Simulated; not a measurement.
# Hg2I2, r2SCAN with spin-orbit coupling: a self-consistent calculation at fixed positions

Program: an electronic-structure code (development build), plane waves with its own PAW datasets. The cell is a known structure type with other elements put in, then strained and with its atoms displaced. It was generated, and needn't be a real material.

## Input

Lengths are in Å, energies in eV and positions fractional. Keys for the starting density, mixing and convergence are left out.

```yaml
crystal:
  lattice:
    - [-0.023421, 4.606247, 0.011147]
    - [4.621166, -0.023421, 0.008049]
    - [2.286887, 2.274814, -6.865295]
  atoms:
    - { symbol: Hg, position: [0.072637, 0.174317, 0.770122] }
    - { symbol: Hg, position: [0.886192, 0.930724, 0.200424] }
    - { symbol: I, position: [0.311152, 0.319234, 0.343999] }
    - { symbol: I, position: [0.707161, 0.691095, 0.62019] }
kpoints:
  mp_grid: { grid: [4, 4, 3], shift: [0.5, 0.5, 0.5] }
magnetization:
  noncollinear: true
  spin_orbit: true
scf:
  occupations: { method: fermi_dirac }
hamiltonian:
  pseudopotentials: { kind: paw_fr }
  xc: r2scan
basis:
  ecutwfc: 500
```

## Result

- Free energy: -42638.2424 eV per cell, -10659.5606 eV per atom (its zero depends on the PAW datasets)
- Energy extrapolated to zero smearing: -42638.2400 eV per cell
- Valence electrons: 74
- k-points at the start of the run: 24
- Spin: spinor wavefunctions, with every site's spin moment under 0.01 μB

Electrons near each atom are the smooth valence density's integral over a sphere (radii in Å: Hg 1.40, I 1.40). The spheres may overlap, only waves up to 11 Å⁻¹ are summed, and the values aren't ionic charges.

| Atom | Electrons |
|---|---|
| Hg 1 | 18.42 |
| Hg 2 | 18.42 |
| I 3 | 15.07 |
| I 4 | 15.07 |

Long-wave Fourier components of the smooth valence density, as the integral over the cell of the density times exp(-iG·r), in electrons:

| h k l | d, Å | Re | Im |
|---|---|---|---|
| 0 0 1 | 6.875 | -11.6 | -1.48 |
| 0 1 0 | 4.385 | 11.3 | -7.04 |
| 0 1 1 | 4.376 | 13.9 | -7.08 |
| 1 0 0 | 4.374 | 17.7 | 3.84 |
| 1 0 1 | 4.361 | 8.77 | 4.26 |
| 0 0 2 | 3.437 | -28.1 | -5.41 |
| 1 -1 0 | 3.279 | 45.2 | 11.1 |
| 0 1 -1 | 3.260 | 7.94 | 2.66 |
| 1 0 -1 | 3.257 | 10.4 | -3.76 |
| 0 1 2 | 3.248 | 11.2 | 5.40 |
| 1 1 1 | 3.246 | 47.7 | -2.38 |
| 1 0 2 | 3.241 | 7.96 | -0.69 |
| 1 -1 -1 | 2.961 | -4.89 | 5.40 |
| 1 -1 1 | 2.958 | -10.8 | -0.46 |

This state isn't known to be the ground state.
